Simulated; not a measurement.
# CsNiF3, r2SCAN: a self-consistent calculation at fixed positions

Program: an electronic-structure code (development build), plane waves with its own PAW datasets. The cell is a known structure type with other elements put in, then strained and with its atoms displaced. It was generated, and needn't be a real material.

## Input

Lengths are in Å, energies in eV and positions fractional. Keys for the starting density, mixing and convergence are left out.

```yaml
crystal:
  lattice:
    - [4.345769, -0.024807, -0.018962]
    - [-0.024807, 4.336758, -0.004149]
    - [-0.018962, -0.004149, 4.387704]
  atoms:
    - { symbol: Cs, position: [0.023062, 0.963934, 0.990765] }
    - { symbol: Ni, position: [0.494968, 0.502036, 0.51213] }
    - { symbol: F, position: [0.956896, 0.453548, 0.457569] }
    - { symbol: F, position: [0.49216, 0.006541, 0.520171] }
    - { symbol: F, position: [0.521234, 0.503615, 0.066855] }
kpoints:
  mp_grid: { grid: [4, 4, 4], shift: [0.0, 0.0, 0.5] }
magnetization:
  spin_polarized: false
scf:
  occupations: { method: fermi_dirac, width: 0.0383 }
  lower_state_search: "off"
hamiltonian:
  pseudopotentials: { kind: paw }
  xc: r2scan
basis:
  ecutwfc: 500
```

## Result

- Free energy: -13962.2074 eV per cell, -2792.4415 eV per atom (its zero depends on the PAW datasets)
- Energy extrapolated to zero smearing: -13962.1983 eV per cell
- Valence electrons: 48
- k-points at the start of the run: 32
- Spin: not polarised

Electrons near each atom are the smooth valence density's integral over a sphere (radii in Å: Cs 1.40, Ni 1.38, F 0.96). The spheres may overlap, only waves up to 11 Å⁻¹ are summed, and the values aren't ionic charges.

| Atom | Electrons |
|---|---|
| Cs 1 | 6.73 |
| Ni 2 | 17.10 |
| F 3 | 6.67 |
| F 4 | 6.69 |
| F 5 | 6.69 |

Long-wave Fourier components of the smooth valence density, as the integral over the cell of the density times exp(-iG·r), in electrons:

| h k l | d, Å | Re | Im |
|---|---|---|---|
| 0 0 1 | 4.388 | -16.7 | -2.01 |
| 1 0 0 | 4.345 | -16.6 | 1.01 |
| 0 1 0 | 4.337 | -16.3 | -0.59 |
| 1 0 -1 | 3.101 | 11.2 | 0.16 |
| 0 1 -1 | 3.087 | 11.5 | -1.13 |
| 1 -1 0 | 3.087 | 10.9 | -1.56 |
| 0 1 1 | 3.081 | 10.7 | 5.99 |
| 1 0 1 | 3.074 | 12.7 | -1.23 |
| 1 1 0 | 3.052 | 11.8 | -3.38 |
| 1 -1 -1 | 2.530 | 3.77 | -1.11 |
| 1 -1 1 | 2.519 | 3.46 | -1.67 |
| 1 1 -1 | 2.514 | 3.97 | 2.28 |
| 1 1 1 | 2.497 | 1.88 | 1.33 |
| 0 0 2 | 2.194 | 23.2 | -3.77 |

This state isn't known to be the ground state. Spin polarisation was switched off, and a magnetic state may lie much lower.
